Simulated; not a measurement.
# Yb2Ru4, PBE: a self-consistent calculation at fixed positions

Program: an electronic-structure code (development build), plane waves with its own PAW datasets. The cell is a known structure type with other elements put in, then strained and with its atoms displaced. It was generated, and needn't be a real material.

## Input

Lengths are in Å, energies in eV and positions fractional. Keys for the starting density, mixing and convergence are left out.

```yaml
crystal:
  lattice:
    - [-0.081332, 3.550683, 3.373863]
    - [3.741191, -0.225151, 3.517682]
    - [3.60382, 3.557131, -0.08778]
  atoms:
    - { symbol: Yb, position: [0.992133, 0.969546, 0.049324] }
    - { symbol: Yb, position: [0.263788, 0.267909, 0.274672] }
    - { symbol: Ru, position: [0.635255, 0.600055, 0.62804] }
    - { symbol: Ru, position: [0.16707, 0.671959, 0.565839] }
    - { symbol: Ru, position: [0.698804, 0.621731, 0.078439] }
    - { symbol: Ru, position: [0.610404, 0.107403, 0.661018] }
kpoints:
  mp_grid: { grid: [4, 4, 4], shift: [0.0, 0.0, 0.5] }
magnetization:
  spin_polarized: false
scf:
  occupations: { method: fermi_dirac }
hamiltonian:
  pseudopotentials: { kind: paw }
  xc: pbe
basis:
  ecutwfc: 420
```

## Result

- Free energy: -51103.7116 eV per cell, -8517.2853 eV per atom (its zero depends on the PAW datasets)
- Energy extrapolated to zero smearing: -51103.5193 eV per cell
- Valence electrons: 112
- k-points at the start of the run: 32
- Spin: not polarised

Electrons near each atom are the smooth valence density's integral over a sphere (radii in Å: Yb 1.40, Ru 1.40). The spheres may overlap, only waves up to 11 Å⁻¹ are summed, and the values aren't ionic charges.

| Atom | Electrons |
|---|---|
| Yb 1 | 22.44 |
| Yb 2 | 22.38 |
| Ru 3 | 15.65 |
| Ru 4 | 15.63 |
| Ru 5 | 15.61 |
| Ru 6 | 15.48 |

Long-wave Fourier components of the smooth valence density, as its integral over the cell times exp(-iG·r), in electrons:

| h k l | d, Å | Re | Im |
|---|---|---|---|
| 0 1 0 | 4.372 | 1.88 | 3.40 |
| 0 0 1 | 4.166 | 0.08 | -6.77 |
| 1 0 0 | 4.140 | 2.45 | -0.37 |
| 1 1 1 | 4.027 | 5.25 | 3.51 |
| 0 1 1 | 3.708 | 0.78 | 2.24 |
| 1 0 1 | 3.656 | -1.84 | -0.42 |
| 1 1 0 | 3.484 | -0.24 | 7.05 |
| 1 -1 0 | 2.683 | 29.1 | -7.73 |
| 0 1 -1 | 2.607 | 26.8 | 3.64 |
| 1 2 1 | 2.555 | 26.9 | -12.3 |
| 1 1 2 | 2.530 | 26.0 | -14.7 |
| 1 0 -1 | 2.523 | 31.5 | 18.6 |
| 2 1 1 | 2.445 | 26.3 | -6.95 |
| 0 2 1 | 2.279 | 29.6 | 22.2 |

This state isn't known to be the ground state.
